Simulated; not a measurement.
# ScI4, a composed functional: a self-consistent calculation at fixed positions

Program: an electronic-structure code (development build), plane waves with its own PAW datasets. The system is an isolated atom, molecule or cluster in a periodic box.

## Input

Lengths are in Å, energies in eV and positions fractional. Keys for the starting density, mixing and convergence are left out.

```yaml
crystal:
  lattice:
    - [13.504231, 0.0, 0.0]
    - [0.0, 13.504231, 0.0]
    - [0.0, 0.0, 13.504231]
  atoms:
    - { symbol: Sc, position: [0.5, 0.5, 0.5] }
    - { symbol: I, position: [0.624832483, 0.624832483, 0.624832483] }
    - { symbol: I, position: [0.624832483, 0.375167517, 0.375167517] }
    - { symbol: I, position: [0.375167517, 0.624832483, 0.375167517] }
    - { symbol: I, position: [0.375167517, 0.375167517, 0.624832483] }
kpoints:
  mp_grid: { grid: [1, 1, 1], shift: [0, 0, 0] }
magnetization:
  spin_polarized: false
scf:
  occupations: { method: gaussian, width: 0.0512 }
hamiltonian:
  pseudopotentials: { kind: paw }
  xc:
    exchange: pbe
    correlation: pbe
    exx: { coeff: 0.12, omega: 0.28 }
basis:
  ecutwfc: 420
```

## Result

- Free energy: -32199.3167 eV per cell, -6439.8633 eV per atom (its zero depends on the PAW datasets)
- Valence electrons: 79
- k-points at the start of the run: 1
- Spin: not polarised

Electrons near each atom are the smooth valence density's integral over a sphere (radii in Å: Sc 1.40, I 1.40). The spheres may overlap, only waves up to 11 Å⁻¹ are summed, and the values aren't ionic charges.

| Atom | Electrons |
|---|---|
| Sc 1 | 9.19 |
| I 2 | 15.02 |
| I 3 | 15.02 |
| I 4 | 15.02 |
| I 5 | 15.02 |

Long-wave Fourier components of the smooth valence density, as its integral over the cell times exp(-iG·r), in electrons:

| h k l | d, Å | Re | Im |
|---|---|---|---|
| 0 0 1 | 13.504 | -57.2 | 0.00 |
| 0 1 0 | 13.504 | -57.2 | 0.00 |
| 1 0 0 | 13.504 | -57.2 | 0.00 |
| 0 1 1 | 9.549 | 42.1 | 0.00 |
| 0 1 -1 | 9.549 | 42.1 | 0.00 |
| 1 0 1 | 9.549 | 42.1 | 0.00 |
| 1 0 -1 | 9.549 | 42.1 | 0.00 |
| 1 1 0 | 9.549 | 42.1 | 0.00 |
| 1 -1 0 | 9.549 | 42.1 | 0.00 |
| 1 1 1 | 7.797 | -31.7 | -21.9 |
| 1 1 -1 | 7.797 | -31.7 | 21.9 |
| 1 -1 1 | 7.797 | -31.7 | 21.9 |
| 1 -1 -1 | 7.797 | -31.7 | -21.9 |
| 0 0 2 | 6.752 | 9.51 | 0.00 |

This state isn't known to be the ground state.
